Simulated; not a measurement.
# Tb2NiO5Ba, r2SCAN: a self-consistent calculation at fixed positions

Program: an electronic-structure code (development build), plane waves with its own PAW datasets. The cell is a known structure type with other elements put in, at an estimated volume. It was generated, and needn't be a real material.

## Input

Lengths are in Å, energies in eV and positions fractional. Keys for the starting density, mixing and convergence are left out.

```yaml
crystal:
  lattice:
    - [0.0, 5.80922, 0.0]
    - [3.768014, 0.0, 0.0]
    - [1.884007, 2.90461, -5.719875]
  atoms:
    - { symbol: Tb, position: [0.2028, 0.2028, 0.5944] }
    - { symbol: Tb, position: [0.7972, 0.7972, 0.4056] }
    - { symbol: Ni, position: [0.0, 0.5, 0.0] }
    - { symbol: O, position: [0.3876, 0.6469, 0.7062] }
    - { symbol: O, position: [0.9062, 0.6469, 0.7062] }
    - { symbol: O, position: [0.6124, 0.3531, 0.2938] }
    - { symbol: O, position: [0.0938, 0.3531, 0.2938] }
    - { symbol: O, position: [0.0, 0.0, 0.0] }
    - { symbol: Ba, position: [0.5, 0.0, 0.0] }
kpoints:
  mp_grid: { grid: [4, 5, 3], shift: [0.5, 0.0, 0.5] }
magnetization:
  spin_polarized: false
scf:
  occupations: { method: fermi_dirac }
  lower_state_search: standard
hamiltonian:
  pseudopotentials: { kind: paw }
  xc: r2scan
basis:
  ecutwfc: 500
```

## Result

- Free energy: -34567.6942 eV per cell, -3840.8549 eV per atom (its zero depends on the PAW datasets)
- Energy extrapolated to zero smearing: -34567.5997 eV per cell
- Valence electrons: 96
- k-points at the start of the run: 30 (the crystal's symmetry wasn't imposed)
- Spin: not polarised

Electrons near each atom are the smooth valence density's integral over a sphere (radii in Å: Tb 1.40, Ni 1.38, O 0.95, Ba 1.40). The spheres may overlap, only waves up to 11 Å⁻¹ are summed, and the values aren't ionic charges.

| Atom | Electrons |
|---|---|
| Tb 1 | 16.89 |
| Tb 2 | 16.89 |
| Ni 3 | 18.02 |
| O 4 | 5.68 |
| O 5 | 5.68 |
| O 6 | 5.68 |
| O 7 | 5.68 |
| O 8 | 5.80 |
| Ba 9 | 7.35 |

Long-wave Fourier components of the smooth valence density, as its integral over the cell times exp(-iG·r), in electrons:

| h k l | d, Å | Re | Im |
|---|---|---|---|
| 0 0 1 | 5.720 | -3.60 | 0.00 |
| 1 0 0 | 5.180 | 24.9 | 0.00 |
| 1 0 1 | 5.180 | 24.9 | 0.00 |
| 0 1 0 | 3.579 | -9.55 | 0.00 |
| 0 1 1 | 3.579 | -9.55 | 0.00 |
| 1 0 2 | 3.188 | -5.11 | 0.00 |
| 1 0 -1 | 3.188 | -5.11 | 0.00 |
| 1 1 1 | 3.161 | 10.2 | 0.00 |
| 1 -1 0 | 3.161 | 10.2 | 0.00 |
| 2 0 1 | 2.905 | 25.7 | 0.00 |
| 0 0 2 | 2.860 | 14.0 | 0.00 |
| 1 1 0 | 2.767 | -29.4 | 0.01 |
| 1 1 2 | 2.767 | -29.4 | 0.00 |
| 1 -1 1 | 2.767 | -29.4 | 0.00 |

This state isn't known to be the ground state.
